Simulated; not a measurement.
# Cu2Li2Ba2O, PBE with spin-orbit coupling: a self-consistent calculation at fixed positions

Program: an electronic-structure code (development build), plane waves with its own PAW datasets. The cell is a crystal's, with a point defect. It was generated, and needn't be a real material.

## Input

Lengths are in Å, energies in eV and positions fractional. Keys for the starting density, mixing and convergence are left out.

```yaml
crystal:
  lattice:
    - [4.485738, -0.048985, -0.141788]
    - [-2.285291, 3.867616, 0.141659]
    - [-0.283155, 0.163184, 8.726542]
  atoms:
    - { symbol: Cu, position: [0.336373, 0.675606, 0.755976], spin: 1, spin_axis: [-0.18431, -0.01455, -0.98276] }
    - { symbol: Cu, position: [0.657044, 0.320942, 0.247616], spin: 1, spin_axis: [-0.18431, -0.01455, -0.98276] }
    - { symbol: Li, position: [0.333818, 0.659248, 0.251959] }
    - { symbol: Li, position: [0.663428, 0.31645, 0.756212] }
    - { symbol: Ba, position: [0.010065, 0.000258, 0.005738] }
    - { symbol: Ba, position: [0.99922, 0.997296, 0.497567] }
    - { symbol: O, position: [0.667141, 0.340761, 0.453806] }
kpoints:
  mp_grid: { grid: [5, 5, 2], shift: [0.5, 0.5, 0.5] }
magnetization:
  noncollinear: true
  spin_orbit: true
scf:
  occupations: { method: gaussian, width: 0.026 }
hamiltonian:
  pseudopotentials: { kind: paw_fr }
  xc: pbe
basis:
  ecutwfc: 420
```

## Result

- Free energy: -26136.8719 eV per cell, -3733.8388 eV per atom (its zero depends on the PAW datasets)
- Energy extrapolated to zero smearing: -26136.8712 eV per cell
- Valence electrons: 70
- k-points at the start of the run: 50
- Spin: spinor wavefunctions
- Total spin moment of the cell: about (0.1, -0.1, -0.3) μB

Electrons near each atom are the smooth valence density's integral over a sphere (radii in Å: Cu 1.40, Li 1.40, Ba 1.40, O 0.95). The spheres may overlap, only waves up to 11 Å⁻¹ are summed, and the values aren't ionic charges. The spin moments are the program's own, under a smooth weight round each atom that overlaps its neighbours', so an atom can show some of a neighbour's spin and they needn't add up to the total.

| Atom | Electrons | Spin moment (x, y, z), μB |
|---|---|---|
| Cu 1 | 18.32 | 0.01, 0.00, -0.01 |
| Cu 2 | 18.88 | 0.01, 0.00, -0.01 |
| Li 3 | 2.71 | 0.01, -0.01, -0.03 |
| Li 4 | 2.73 | 0.01, 0.00, -0.02 |
| Ba 5 | 7.40 | 0.01, 0.00, -0.02 |
| Ba 6 | 7.44 | 0.00, 0.00, -0.01 |
| O 7 | 5.64 | 0.01, 0.00, -0.01 |

Long-wave Fourier components of the smooth valence density, as its integral over the cell times exp(-iG·r), in electrons:

| h k l | d, Å | Re | Im |
|---|---|---|---|
| 0 0 1 | 8.709 | -4.52 | -2.11 |
| 0 0 2 | 4.354 | -21.8 | 3.44 |
| 1 -1 0 | 3.903 | -11.2 | -5.06 |
| 0 1 0 | 3.841 | -8.85 | -4.65 |
| 1 0 0 | 3.835 | -11.8 | 3.90 |
| 1 -1 -1 | 3.664 | 26.3 | 4.31 |
| 0 1 1 | 3.562 | -23.6 | 4.62 |
| 1 0 -1 | 3.558 | -22.4 | -5.62 |
| 0 1 -1 | 3.468 | 27.6 | 3.59 |
| 1 -1 1 | 3.468 | -22.6 | 4.10 |
| 1 0 1 | 3.464 | 25.7 | -3.59 |
| 1 -1 -2 | 3.019 | 21.4 | -2.04 |
| 0 1 2 | 2.933 | 19.6 | -4.66 |
| 1 0 -2 | 2.931 | 22.8 | 5.13 |

This state isn't known to be the ground state.
